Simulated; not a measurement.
# MnO, a composed functional: a self-consistent calculation at fixed positions

Program: an electronic-structure code (development build), plane waves with its own PAW datasets. The cell is a known structure type with other elements put in, at an estimated volume. It was generated, and needn't be a real material.

## Input

Lengths are in Å, energies in eV and positions fractional. Keys for the starting density, mixing and convergence are left out.

```yaml
crystal:
  lattice:
    - [2.948333, 0.0, 0.0]
    - [0.0, 2.948333, 0.0]
    - [0.0, 0.0, 5.110444]
  atoms:
    - { symbol: Mn, position: [0.0, 0.0, 0.0], spin: 4.5 }
    - { symbol: O, position: [0.5, 0.5, 0.5] }
kpoints:
  mp_grid: { grid: [4, 4, 2], shift: [0, 0, 0] }
magnetization:
  spin_polarized: true
scf:
  occupations: { method: fermi_dirac }
hamiltonian:
  pseudopotentials: { kind: paw }
  xc: { preset: r2scan0, exx: 0.285 }
basis:
  ecutwfc: 500
```

## Result

The hybrid ran on the mesh above. Its free energy and density were then corrected to a 6×6×4 mesh, by adding the change that an r2SCAN run showed between the two meshes.

- Free energy: -4465.6984 eV per cell, -2232.8492 eV per atom (its zero depends on the PAW datasets)
- Valence electrons: 21
- Spin: collinear
- Total spin moment of the cell: about 6.3 μB

Electrons near each atom are the smooth valence density's integral over a sphere (radii in Å: Mn 1.40, O 0.95). The spheres may overlap, only waves up to 11 Å⁻¹ are summed, and the values aren't ionic charges. The spin moments are the program's own, from other spheres that don't overlap.

| Atom | Electrons | Spin moment, μB |
|---|---|---|
| Mn 1 | 13.50 | 4.77 |
| O 2 | 5.22 | 1.34 |

Long-wave Fourier components of the smooth valence density, as its integral over the cell times exp(-iG·r), in electrons:

| h k l | d, Å | Re | Im |
|---|---|---|---|
| 0 0 1 | 5.110 | 7.17 | 0.00 |
| 0 1 0 | 2.948 | 5.71 | 0.00 |
| 1 0 0 | 2.948 | 5.71 | 0.00 |
| 0 0 2 | 2.555 | 13.2 | 0.00 |
| 0 1 1 | 2.554 | 13.1 | 0.00 |
| 0 1 -1 | 2.554 | 13.1 | 0.00 |
| 1 0 1 | 2.554 | 13.1 | 0.00 |
| 1 0 -1 | 2.554 | 13.1 | 0.00 |
| 1 1 0 | 2.085 | 11.0 | 0.00 |
| 1 -1 0 | 2.085 | 10.9 | 0.00 |
| 0 1 2 | 1.931 | 4.71 | 0.00 |
| 0 1 -2 | 1.931 | 4.71 | 0.00 |
| 1 0 2 | 1.931 | 4.71 | 0.00 |
| 1 0 -2 | 1.931 | 4.71 | 0.00 |

This state isn't known to be the ground state.
